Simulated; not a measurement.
# Cs2SbAgCl6, PBE: a self-consistent calculation at fixed positions

Program: an electronic-structure code (development build), plane waves with its own PAW datasets. The cell is strained, with displaced atoms. It was generated, and needn't be a real material.

## Input

Lengths are in Å, energies in eV and positions fractional. Keys for the starting density, mixing and convergence are left out.

```yaml
crystal:
  lattice:
    - [0.117652, 5.153363, 5.079452]
    - [5.282238, -0.019602, 5.216705]
    - [5.201444, 5.209822, 0.061192]
  atoms:
    - { symbol: Cs, position: [0.281296, 0.258689, 0.251863] }
    - { symbol: Cs, position: [0.734196, 0.751753, 0.755407] }
    - { symbol: Sb, position: [0.999216, 0.019628, 0.972803] }
    - { symbol: Ag, position: [0.515147, 0.468599, 0.506762] }
    - { symbol: Cl, position: [0.758492, 0.240024, 0.253508] }
    - { symbol: Cl, position: [0.267671, 0.74696, 0.215846] }
    - { symbol: Cl, position: [0.220711, 0.770039, 0.724459] }
    - { symbol: Cl, position: [0.764889, 0.229431, 0.748025] }
    - { symbol: Cl, position: [0.247652, 0.269134, 0.735503] }
    - { symbol: Cl, position: [0.73669, 0.744991, 0.24934] }
kpoints:
  mp_grid: { grid: [3, 3, 3], shift: [0.5, 0.0, 0.5] }
magnetization:
  spin_polarized: false
scf:
  occupations: { method: cold, width: 0.0446 }
  lower_state_search: "off"
hamiltonian:
  pseudopotentials: { kind: paw }
  xc: pbe
basis:
  ecutwfc: 420
```

## Result

- Free energy: -31905.4860 eV per cell, -3190.5486 eV per atom (its zero depends on the PAW datasets)
- Energy extrapolated to zero smearing: -31905.4860 eV per cell
- Valence electrons: 94
- k-points at the start of the run: 14
- Spin: not polarised

Electrons near each atom are the smooth valence density's integral over a sphere (radii in Å: Cs 1.40, Sb 1.40, Ag 1.40, Cl 1.28). The spheres may overlap, only waves up to 11 Å⁻¹ are summed, and the values aren't ionic charges.

| Atom | Electrons |
|---|---|
| Cs 1 | 6.70 |
| Cs 2 | 6.69 |
| Sb 3 | 12.97 |
| Ag 4 | 18.08 |
| Cl 5 | 6.27 |
| Cl 6 | 6.23 |
| Cl 7 | 6.24 |
| Cl 8 | 6.32 |
| Cl 9 | 6.30 |
| Cl 10 | 6.23 |

Long-wave Fourier components of the smooth valence density, as its integral over the cell times exp(-iG·r), in electrons:

| h k l | d, Å | Re | Im |
|---|---|---|---|
| 0 1 0 | 6.054 | -3.47 | -4.64 |
| 1 1 1 | 6.023 | -3.95 | -0.73 |
| 0 0 1 | 5.928 | -4.72 | 2.74 |
| 1 0 0 | 5.842 | -5.24 | 1.79 |
| 1 0 1 | 5.191 | 27.1 | 3.14 |
| 0 1 1 | 5.180 | 27.2 | 5.46 |
| 1 1 0 | 5.114 | 27.5 | 1.21 |
| 1 2 1 | 3.712 | 23.2 | 2.50 |
| 1 1 2 | 3.680 | 23.9 | -0.96 |
| 0 1 -1 | 3.671 | 22.9 | 0.68 |
| 1 -1 0 | 3.653 | 23.3 | -1.42 |
| 2 1 1 | 3.616 | 22.8 | -0.44 |
| 1 0 -1 | 3.571 | 22.8 | -4.42 |
| 1 2 2 | 3.156 | -4.07 | -1.47 |

This state isn't known to be the ground state.
